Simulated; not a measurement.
# C2Cl2O4Pb2, a composed functional: a self-consistent calculation at fixed positions

Program: an electronic-structure code (development build), plane waves with its own PAW datasets. The cell is a slab in vacuum. It was generated, and needn't be a real material.

## Input

Lengths are in Å, energies in eV and positions fractional. Keys for the starting density, mixing and convergence are left out.

```yaml
crystal:
  lattice:
    - [4.55904, 0.0, 0.0]
    - [0.15116, -4.165187, 0.0]
    - [0.0, 0.0, 24.83526825]
  atoms:
    - { symbol: C, position: [0.418451, 0.662956, 0.38419547] }
    - { symbol: C, position: [0.690758, 0.396105, 0.38609389] }
    - { symbol: Cl, position: [0.420699, 0.358139, 0.53109372] }
    - { symbol: Cl, position: [0.951002, 0.845378, 0.61759957] }
    - { symbol: O, position: [0.422671, 0.841649, 0.42687377] }
    - { symbol: O, position: [0.235866, 0.701004, 0.34225521] }
    - { symbol: O, position: [0.703994, 0.220173, 0.34552556] }
    - { symbol: O, position: [0.868677, 0.360105, 0.42843657] }
    - { symbol: Pb, position: [0.901915, 0.838732, 0.48789289] }
    - { symbol: Pb, position: [0.468727, 0.357328, 0.65774479] }
kpoints:
  mp_grid: { grid: [4, 4, 1], shift: [0.0, 0.0, 0.0] }
magnetization:
  spin_polarized: false
scf:
  occupations: { method: fermi_dirac }
  lower_state_search: "off"
hamiltonian:
  pseudopotentials: { kind: paw }
  xc: { exchange: { rpbe: 0.21, rpw86: 0.79 }, correlation: vwn5 }
efield:
  axis: 3
  dipole_correction: true
basis:
  ecutwfc: 420
```

## Result

- Free energy: -29208.3809 eV per cell, -2920.8381 eV per atom (its zero depends on the PAW datasets)
- Energy extrapolated to zero smearing: -29208.2745 eV per cell
- Valence electrons: 74
- k-points at the start of the run: 10
- Spin: not polarised

Electrons near each atom are the smooth valence density's integral over a sphere (radii in Å: C 1.06, Cl 1.28, O 0.95, Pb 1.40). The spheres may overlap, only waves up to 11 Å⁻¹ are summed, and the values aren't ionic charges.

| Atom | Electrons |
|---|---|
| C 1 | 4.99 |
| C 2 | 5.22 |
| Cl 3 | 6.18 |
| Cl 4 | 6.16 |
| O 5 | 5.89 |
| O 6 | 5.67 |
| O 7 | 5.83 |
| O 8 | 5.86 |
| Pb 9 | 11.71 |
| Pb 10 | 11.73 |

Long-wave Fourier components of the smooth valence density, as its integral over the cell times exp(-iG·r), in electrons:

| h k l | d, Å | Re | Im |
|---|---|---|---|
| 0 0 1 | 24.835 | -56.6 | -3.98 |
| 0 0 2 | 12.418 | 18.3 | 8.33 |
| 0 0 3 | 8.278 | 11.7 | -11.5 |
| 0 0 4 | 6.209 | -15.6 | 11.2 |
| 0 0 5 | 4.967 | -0.52 | -7.58 |
| 1 0 0 | 4.556 | -7.03 | 5.37 |
| 1 0 1 | 4.481 | 4.94 | -8.33 |
| 1 0 -1 | 4.481 | -0.35 | -2.88 |
| 1 0 2 | 4.277 | 3.22 | 7.27 |
| 1 0 -2 | 4.277 | 11.5 | 4.00 |
| 0 1 0 | 4.165 | -5.88 | 1.75 |
| 0 0 6 | 4.139 | 16.2 | 2.74 |
| 0 1 1 | 4.108 | 7.98 | -4.84 |
| 0 1 -1 | 4.108 | -2.70 | -2.81 |

This state isn't known to be the ground state.
